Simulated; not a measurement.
# EuAg2, PBE: a self-consistent calculation at fixed positions

Program: an electronic-structure code (development build), plane waves with its own PAW datasets. The cell is a known structure type with other elements put in, then strained and with its atoms displaced. It was generated, and needn't be a real material.

## Input

Lengths are in Å, energies in eV and positions fractional. Keys for the starting density, mixing and convergence are left out.

```yaml
crystal:
  lattice:
    - [4.735902, 0.010174, -0.006825]
    - [-2.35914, 4.105206, 0.017215]
    - [-0.005088, 0.011881, 3.556871]
  atoms:
    - { symbol: Eu, position: [0.060026, 0.00928, 0.015146] }
    - { symbol: Ag, position: [0.47947, 0.724682, 0.477787] }
    - { symbol: Ag, position: [0.673808, 0.357489, 0.53598] }
kpoints:
  mp_grid: { grid: [5, 5, 5], shift: [0.5, 0.5, 0.5] }
magnetization:
  spin_polarized: false
scf:
  occupations: { method: fermi_dirac }
  lower_state_search: "off"
hamiltonian:
  pseudopotentials: { kind: paw }
  xc: pbe
basis:
  ecutwfc: 420
```

## Result

- Free energy: -23940.9066 eV per cell, -7980.3022 eV per atom (its zero depends on the PAW datasets)
- Energy extrapolated to zero smearing: -23940.4613 eV per cell
- Valence electrons: 55
- k-points at the start of the run: 63
- Spin: not polarised

Electrons near each atom are the smooth valence density's integral over a sphere (radii in Å: Eu 1.40, Ag 1.40). The spheres may overlap, only waves up to 11 Å⁻¹ are summed, and the values aren't ionic charges.

| Atom | Electrons |
|---|---|
| Eu 1 | 14.75 |
| Ag 2 | 18.28 |
| Ag 3 | 18.27 |

Long-wave Fourier components of the smooth valence density, as its integral over the cell times exp(-iG·r), in electrons:

| h k l | d, Å | Re | Im |
|---|---|---|---|
| 1 0 0 | 4.111 | -10.7 | 7.05 |
| 0 1 0 | 4.110 | 0.23 | 2.43 |
| 1 -1 0 | 4.096 | 5.81 | -2.50 |
| 0 0 1 | 3.557 | -16.7 | 0.15 |
| 0 1 1 | 2.699 | 21.1 | -5.22 |
| 1 -1 -1 | 2.693 | 8.70 | -1.97 |
| 1 0 1 | 2.691 | 21.8 | -12.1 |
| 1 0 -1 | 2.689 | 27.3 | -11.3 |
| 0 1 -1 | 2.681 | 13.9 | -0.82 |
| 1 -1 1 | 2.678 | 16.1 | -5.70 |
| 1 1 0 | 2.376 | 19.8 | -15.0 |
| 2 -1 0 | 2.368 | 16.9 | -14.3 |
| 1 -2 0 | 2.367 | 27.2 | -1.26 |
| 2 0 0 | 2.056 | 7.89 | -9.11 |

This state isn't known to be the ground state.
